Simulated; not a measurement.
# Ti2O4, r2SCAN: a self-consistent calculation at fixed positions

Program: an electronic-structure code (development build), plane waves with its own PAW datasets. The cell is strained, with displaced atoms. It was generated, and needn't be a real material.

## Input

Lengths are in Å, energies in eV and positions fractional. Keys for the starting density, mixing and convergence are left out.

```yaml
crystal:
  lattice:
    - [-2.00893143, 1.99261555, 5.11302301]
    - [1.75707404, -2.08548683, 5.04982979]
    - [2.03826217, 2.11481758, -5.14993714]
  atoms:
    - { symbol: Ti, position: [0.98158134, 0.03899182, 0.9928363] }
    - { symbol: Ti, position: [0.74251381, 0.28036342, 0.52511811] }
    - { symbol: O, position: [0.19732465, 0.15554189, 0.99289556] }
    - { symbol: O, position: [0.95190731, 0.44499376, 0.52127907] }
    - { symbol: O, position: [0.55976481, 0.09406765, 0.50595958] }
    - { symbol: O, position: [0.81051834, 0.84978109, 0.03478802] }
kpoints:
  mp_grid: { grid: [5, 5, 6], shift: [0.0, 0.5, 0.5] }
magnetization:
  spin_polarized: false
scf:
  occupations: { method: fermi_dirac, width: 0.0162 }
  lower_state_search: "off"
hamiltonian:
  pseudopotentials: { kind: paw }
  xc: r2scan
basis:
  ecutwfc: 500
```

## Result

- Free energy: -7290.2451 eV per cell, -1215.0409 eV per atom (its zero depends on the PAW datasets)
- Energy extrapolated to zero smearing: -7290.2451 eV per cell
- Valence electrons: 48
- k-points at the start of the run: 75
- Spin: not polarised

Electrons near each atom are the smooth valence density's integral over a sphere (radii in Å: Ti 1.40, O 0.95). The spheres may overlap, only waves up to 11 Å⁻¹ are summed, and the values aren't ionic charges.

| Atom | Electrons |
|---|---|
| Ti 1 | 11.74 |
| Ti 2 | 11.79 |
| O 3 | 5.81 |
| O 4 | 5.74 |
| O 5 | 5.78 |
| O 6 | 5.74 |

Long-wave Fourier components of the smooth valence density, as its integral over the cell times exp(-iG·r), in electrons:

| h k l | d, Å | Re | Im |
|---|---|---|---|
| 1 1 -1 | 5.076 | -0.32 | -2.65 |
| 0 1 -1 | 3.830 | 13.1 | 11.4 |
| 1 0 0 | 3.784 | 11.5 | 12.5 |
| 1 0 -1 | 3.613 | 12.0 | -10.9 |
| 0 1 0 | 3.494 | 11.2 | -14.1 |
| 0 0 1 | 2.806 | 0.03 | 1.42 |
| 1 -1 0 | 2.766 | -0.41 | -0.04 |
| 1 2 -2 | 2.634 | -1.46 | -2.13 |
| 2 1 -2 | 2.591 | -2.43 | -3.09 |
| 2 1 -1 | 2.589 | -0.02 | 0.70 |
| 2 2 -2 | 2.538 | 10.0 | -1.83 |
| 1 1 -2 | 2.509 | 1.18 | -1.16 |
| 1 2 -1 | 2.463 | -2.72 | -4.23 |
| 2 0 -1 | 2.455 | -0.45 | 2.30 |

This state isn't known to be the ground state.
